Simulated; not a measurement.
# OsK2Zn6H4, r2SCAN: a self-consistent calculation at fixed positions

Program: an electronic-structure code (development build), plane waves with its own PAW datasets. The cell is a known structure type with other elements put in, at an estimated volume. It was generated, and needn't be a real material.

## Input

Lengths are in Å, energies in eV and positions fractional. Keys for the starting density, mixing and convergence are left out.

```yaml
crystal:
  lattice:
    - [0.0, 6.09166116, 0.0]
    - [6.09166116, 0.0, 0.0]
    - [3.04583058, 3.04583058, -5.13509515]
  atoms:
    - { symbol: Os, position: [0.5, 0.5, 0.0] }
    - { symbol: K, position: [0.25, 0.75, 0.5] }
    - { symbol: K, position: [0.75, 0.25, 0.5] }
    - { symbol: Zn, position: [0.3147, 0.3147, 0.3706] }
    - { symbol: Zn, position: [0.6853, 0.6853, 0.6294] }
    - { symbol: Zn, position: [0.752, 0.752, 0.0] }
    - { symbol: Zn, position: [0.752, 0.248, 0.0] }
    - { symbol: Zn, position: [0.248, 0.248, 0.0] }
    - { symbol: Zn, position: [0.248, 0.752, 0.0] }
    - { symbol: H, position: [0.874797, 0.874797, 0.0] }
    - { symbol: H, position: [0.874797, 0.125203, 0.0] }
    - { symbol: H, position: [0.125203, 0.125203, 0.0] }
    - { symbol: H, position: [0.125203, 0.874797, 0.0] }
kpoints:
  mp_grid: { grid: [4, 4, 4], shift: [0.0, 0.0, 0.0] }
magnetization:
  spin_polarized: false
scf:
  occupations: { method: gaussian, width: 0.1 }
  lower_state_search: "off"
hamiltonian:
  pseudopotentials: { kind: paw }
  xc: r2scan
basis:
  ecutwfc: 500
```

## Result

- Free energy: -34473.2713 eV per cell, -2651.7901 eV per atom (its zero depends on the PAW datasets)
- Energy extrapolated to zero smearing: -34473.2664 eV per cell
- Valence electrons: 110
- k-points at the start of the run: 13
- Spin: not polarised

Electrons near each atom are the smooth valence density's integral over a sphere (radii in Å: Os 1.40, K 1.40, Zn 1.40, H 0.66). The spheres may overlap, only waves up to 11 Å⁻¹ are summed, and the values aren't ionic charges.

| Atom | Electrons |
|---|---|
| Os 1 | 16.74 |
| K 2 | 7.94 |
| K 3 | 7.94 |
| Zn 4 | 12.42 |
| Zn 5 | 12.42 |
| Zn 6 | 12.26 |
| Zn 7 | 12.26 |
| Zn 8 | 12.26 |
| Zn 9 | 12.26 |
| H 10 | 1.15 |
| H 11 | 1.15 |
| H 12 | 1.15 |
| H 13 | 1.15 |

Long-wave Fourier components of the smooth valence density, as its integral over the cell times exp(-iG·r), in electrons:

| h k l | d, Å | Re | Im |
|---|---|---|---|
| 0 1 0 | 5.239 | -18.5 | 0.00 |
| 0 1 1 | 5.239 | -18.5 | 0.00 |
| 1 0 0 | 5.239 | -18.5 | 0.00 |
| 1 0 1 | 5.239 | -18.5 | 0.00 |
| 0 0 1 | 5.135 | 30.0 | 0.00 |
| 1 1 1 | 4.308 | 20.9 | 0.00 |
| 1 -1 0 | 4.308 | 20.9 | 0.00 |
| 1 1 0 | 3.300 | 10.4 | 0.00 |
| 1 1 2 | 3.300 | 10.4 | 0.00 |
| 1 -1 1 | 3.300 | 10.4 | 0.00 |
| 1 -1 -1 | 3.300 | 10.4 | 0.00 |
| 0 2 1 | 3.046 | 2.67 | 0.00 |
| 2 0 1 | 3.046 | 2.67 | 0.00 |
| 0 1 2 | 2.984 | 9.10 | 0.00 |

This state isn't known to be the ground state.
